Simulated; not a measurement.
# Sr3P2, r2SCAN: a self-consistent calculation at fixed positions

Program: an electronic-structure code (development build), plane waves with its own PAW datasets. The cell is a known structure type with other elements put in, at an estimated volume, with no exact symmetry. It was generated, and needn't be a real material.

## Input

Lengths are in Å, energies in eV and positions fractional. Keys for the starting density, mixing and convergence are left out.

```yaml
crystal:
  lattice:
    - [5.14404356, 0.01957598, 0.10249122]
    - [0.01957598, 5.14275345, -0.04206613]
    - [0.10249122, -0.04206613, 5.1991194]
  atoms:
    - { symbol: Sr, position: [0.010349, 0.493558, 0.500596] }
    - { symbol: Sr, position: [0.504537, 0.003977, 0.504031] }
    - { symbol: Sr, position: [0.504313, 0.497749, 0.007066] }
    - { symbol: P, position: [0.495813, 0.495939, 0.492472] }
    - { symbol: P, position: [0.003911, 0.999562, 0.996136] }
kpoints:
  mp_grid: { grid: [4, 4, 4], shift: [0.5, 0.5, 0.5] }
magnetization:
  spin_polarized: false
scf:
  occupations: { method: fermi_dirac }
  lower_state_search: "off"
hamiltonian:
  pseudopotentials: { kind: paw }
  xc: r2scan
basis:
  ecutwfc: 500
```

## Result

- Free energy: -12185.9635 eV per cell, -2437.1927 eV per atom (its zero depends on the PAW datasets)
- Energy extrapolated to zero smearing: -12185.9634 eV per cell
- Valence electrons: 40
- k-points at the start of the run: 32
- Spin: not polarised

Electrons near each atom are the smooth valence density's integral over a sphere (radii in Å: Sr 1.40, P 1.39). The spheres may overlap, only waves up to 11 Å⁻¹ are summed, and the values aren't ionic charges.

| Atom | Electrons |
|---|---|
| Sr 1 | 8.25 |
| Sr 2 | 8.24 |
| Sr 3 | 8.22 |
| P 4 | 5.22 |
| P 5 | 4.18 |

Long-wave Fourier components of the smooth valence density, as its integral over the cell times exp(-iG·r), in electrons:

| h k l | d, Å | Re | Im |
|---|---|---|---|
| 0 0 1 | 5.196 | -7.44 | -0.21 |
| 0 1 0 | 5.142 | -7.39 | -0.67 |
| 1 0 0 | 5.141 | -7.41 | -0.27 |
| 1 0 1 | 3.729 | -0.04 | 0.73 |
| 0 1 -1 | 3.685 | -0.10 | -0.21 |
| 1 1 0 | 3.650 | -0.14 | 0.47 |
| 0 1 1 | 3.625 | -0.18 | 0.95 |
| 1 -1 0 | 3.621 | -0.16 | 0.31 |
| 1 0 -1 | 3.584 | -0.22 | 0.04 |
| 1 -1 1 | 3.027 | 13.9 | -1.15 |
| 1 1 1 | 3.010 | 13.8 | -0.97 |
| 1 1 -1 | 2.964 | 13.5 | -0.17 |
| 1 -1 -1 | 2.917 | 13.3 | -0.34 |
| 0 0 2 | 2.598 | 13.9 | -0.33 |

This state isn't known to be the ground state.
